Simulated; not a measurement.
# TlBr2, PBE: a self-consistent calculation at fixed positions

Program: an electronic-structure code (development build), plane waves with its own PAW datasets. The cell is a known structure type with other elements put in, then strained and with its atoms displaced. It was generated, and needn't be a real material.

## Input

Lengths are in Å, energies in eV and positions fractional. Keys for the starting density, mixing and convergence are left out.

```yaml
crystal:
  lattice:
    - [4.2809, -0.003186, 0.014106]
    - [-2.14321, 3.728531, 0.014649]
    - [0.024306, -2.44471, 6.733445]
  atoms:
    - { symbol: Tl, position: [0.990751, 0.010457, 0.985334] }
    - { symbol: Br, position: [0.268627, 0.522435, 0.7642] }
    - { symbol: Br, position: [0.739975, 0.570573, 0.265929] }
kpoints:
  mp_grid: { grid: [5, 5, 3], shift: [0.5, 0.5, 0.5] }
magnetization:
  spin_polarized: false
scf:
  occupations: { method: fermi_dirac, width: 0.0555 }
  lower_state_search: "off"
hamiltonian:
  pseudopotentials: { kind: paw }
  xc: pbe
basis:
  ecutwfc: 420
```

## Result

- Free energy: -17011.9050 eV per cell, -5670.6350 eV per atom (its zero depends on the PAW datasets)
- Energy extrapolated to zero smearing: -17011.8818 eV per cell
- Valence electrons: 27
- k-points at the start of the run: 38
- Spin: not polarised

Electrons near each atom are the smooth valence density's integral over a sphere (radii in Å: Tl 1.40, Br 1.40). The spheres may overlap, only waves up to 11 Å⁻¹ are summed, and the values aren't ionic charges.

| Atom | Electrons |
|---|---|
| Tl 1 | 11.14 |
| Br 2 | 6.01 |
| Br 3 | 5.95 |

Long-wave Fourier components of the smooth valence density, as its integral over the cell times exp(-iG·r), in electrons:

| h k l | d, Å | Re | Im |
|---|---|---|---|
| 0 0 1 | 6.747 | 11.0 | 0.95 |
| 0 1 -1 | 3.658 | 7.00 | -1.08 |
| 1 0 0 | 3.656 | 7.51 | 0.49 |
| 1 -1 0 | 3.654 | 9.92 | 1.50 |
| 0 1 0 | 3.511 | 1.03 | 1.56 |
| 1 -1 1 | 3.487 | 0.85 | 0.51 |
| 1 0 -1 | 3.470 | 0.75 | -0.75 |
| 0 0 2 | 3.374 | 0.86 | 2.71 |
| 1 0 1 | 3.009 | 12.5 | 0.35 |
| 1 -1 -1 | 2.995 | 12.0 | 2.14 |
| 0 1 -2 | 2.984 | 12.2 | -2.29 |
| 0 1 1 | 2.758 | 6.90 | -0.09 |
| 1 -1 2 | 2.737 | 4.78 | 1.80 |
| 1 0 -2 | 2.719 | 6.51 | -0.72 |

This state isn't known to be the ground state.
